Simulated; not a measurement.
# O6W2, PBE: a self-consistent calculation at fixed positions

Program: an electronic-structure code (development build), plane waves with its own PAW datasets. The cell is strained, with displaced atoms. It was generated, and needn't be a real material.

## Input

Lengths are in Å, energies in eV and positions fractional. Keys for the starting density, mixing and convergence are left out.

```yaml
crystal:
  lattice:
    - [5.43236506, 0.01117624, -0.1059804]
    - [0.01117624, 5.51941138, -0.11479973]
    - [-0.07140997, -0.07735246, 3.76829806]
  atoms:
    - { symbol: O, position: [0.23520607, 0.24388437, 0.49297733] }
    - { symbol: O, position: [0.75777339, 0.7531451, 0.55492855] }
    - { symbol: W, position: [0.28658183, 0.26277262, 0.93422075] }
    - { symbol: W, position: [0.75229491, 0.73569001, 0.0717553] }
    - { symbol: O, position: [0.003326, 0.99643868, 0.00172368] }
    - { symbol: O, position: [0.49219445, 0.00119815, 0.98479371] }
    - { symbol: O, position: [0.49068351, 0.48566903, 0.00590061] }
    - { symbol: O, position: [0.97705897, 0.51577527, 0.00979845] }
kpoints:
  mp_grid: { grid: [4, 3, 5], shift: [0.5, 0.5, 0.5] }
magnetization:
  spin_polarized: false
scf:
  occupations: { method: fermi_dirac }
  lower_state_search: "off"
hamiltonian:
  pseudopotentials: { kind: paw }
  xc: pbe
basis:
  ecutwfc: 420
```

## Result

- Free energy: -24174.5698 eV per cell, -3021.8212 eV per atom (its zero depends on the PAW datasets)
- Energy extrapolated to zero smearing: -24174.5692 eV per cell
- Valence electrons: 64
- k-points at the start of the run: 30
- Spin: not polarised

Electrons near each atom are the smooth valence density's integral over a sphere (radii in Å: O 0.95, W 1.40). The spheres may overlap, only waves up to 11 Å⁻¹ are summed, and the values aren't ionic charges.

| Atom | Electrons |
|---|---|
| O 1 | 5.92 |
| O 2 | 5.84 |
| W 3 | 14.19 |
| W 4 | 13.58 |
| O 5 | 5.62 |
| O 6 | 5.77 |
| O 7 | 6.00 |
| O 8 | 5.82 |

Long-wave Fourier components of the smooth valence density, as its integral over the cell times exp(-iG·r), in electrons:

| h k l | d, Å | Re | Im |
|---|---|---|---|
| 0 1 0 | 5.516 | -1.30 | 0.15 |
| 1 0 0 | 5.429 | -1.44 | 0.43 |
| 1 1 0 | 3.875 | -27.4 | 2.10 |
| 1 -1 0 | 3.864 | 27.9 | -4.11 |
| 0 0 1 | 3.764 | 26.1 | 1.14 |
| 0 1 -1 | 3.170 | -5.91 | -0.72 |
| 1 0 -1 | 3.150 | -6.65 | 1.67 |
| 0 1 1 | 3.051 | 3.08 | 1.10 |
| 1 0 1 | 3.039 | 2.30 | -0.92 |
| 1 1 -1 | 2.779 | -2.16 | 3.30 |
| 0 2 0 | 2.758 | -4.39 | -0.26 |
| 2 0 0 | 2.715 | -3.81 | 4.74 |
| 1 -1 1 | 2.698 | 3.46 | -2.52 |
| 1 -1 -1 | 2.694 | 3.29 | -3.90 |

This state isn't known to be the ground state.
